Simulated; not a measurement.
# ReAg2Cl6Br, PBE: a self-consistent calculation at fixed positions

Program: an electronic-structure code (development build), plane waves with its own PAW datasets. The cell is a crystal's, with a point defect. It was generated, and needn't be a real material.

## Input

Lengths are in Å, energies in eV and positions fractional. Keys for the starting density, mixing and convergence are left out.

```yaml
crystal:
  lattice:
    - [6.851879, 0.116732, 0.045224]
    - [-3.324847, 5.961949, 0.09659]
    - [-3.353872, 2.065187, 5.839471]
  atoms:
    - { symbol: Re, position: [0.454007, 0.469827, 0.482343] }
    - { symbol: Ag, position: [0.78836, 0.275867, 0.274342] }
    - { symbol: Ag, position: [0.182004, 0.766536, 0.628169] }
    - { symbol: Cl, position: [0.382863, 0.248733, 0.25537] }
    - { symbol: Cl, position: [0.728624, 0.869558, 0.227819] }
    - { symbol: Cl, position: [0.229188, 0.692895, 0.279282] }
    - { symbol: Cl, position: [0.627981, 0.753856, 0.74348] }
    - { symbol: Cl, position: [0.302327, 0.136523, 0.722919] }
    - { symbol: Cl, position: [0.89344, 0.407978, 0.697273] }
    - { symbol: Br, position: [0.093228, 0.055803, 0.071013] }
kpoints:
  mp_grid: { grid: [3, 3, 3], shift: [0.5, 0.0, 0.5] }
magnetization:
  spin_polarized: false
scf:
  occupations: { method: fermi_dirac }
  lower_state_search: "off"
hamiltonian:
  pseudopotentials: { kind: paw }
  xc: pbe
total_charge: -1
basis:
  ecutwfc: 420
```

## Result

- Free energy: -35300.4806 eV per cell, -3530.0481 eV per atom (its zero depends on the PAW datasets)
- Energy extrapolated to zero smearing: -35300.3741 eV per cell
- Valence electrons: 103
- k-points at the start of the run: 14
- Spin: not polarised

Electrons near each atom are the smooth valence density's integral over a sphere (radii in Å: Re 1.40, Ag 1.40, Cl 1.28, Br 1.40). The spheres may overlap, only waves up to 11 Å⁻¹ are summed, and the values aren't ionic charges.

| Atom | Electrons |
|---|---|
| Re 1 | 13.76 |
| Ag 2 | 17.80 |
| Ag 3 | 18.03 |
| Cl 4 | 6.49 |
| Cl 5 | 6.21 |
| Cl 6 | 6.45 |
| Cl 7 | 6.15 |
| Cl 8 | 6.42 |
| Cl 9 | 6.29 |
| Br 10 | 6.45 |

Long-wave Fourier components of the smooth valence density, as its integral over the cell times exp(-iG·r), in electrons:

| h k l | d, Å | Re | Im |
|---|---|---|---|
| 0 0 1 | 5.819 | -25.3 | -8.33 |
| 1 0 0 | 5.762 | -2.11 | -6.95 |
| 0 1 0 | 5.618 | -6.99 | -1.73 |
| 1 -1 -1 | 5.577 | -2.09 | 2.69 |
| 0 1 1 | 5.046 | -6.50 | -6.38 |
| 1 0 -1 | 4.896 | -10.2 | 7.03 |
| 1 -1 0 | 4.850 | -10.5 | -6.60 |
| 1 0 1 | 3.590 | 23.7 | 11.5 |
| 1 -1 -2 | 3.517 | 30.6 | -7.47 |
| 1 1 0 | 3.512 | 25.6 | -0.47 |
| 0 1 -1 | 3.467 | 33.1 | -6.73 |
| 2 -1 -1 | 3.424 | 30.6 | 6.09 |
| 1 -2 -1 | 3.411 | 25.4 | 0.54 |
| 0 1 2 | 3.072 | 8.70 | 1.68 |

This state isn't known to be the ground state.
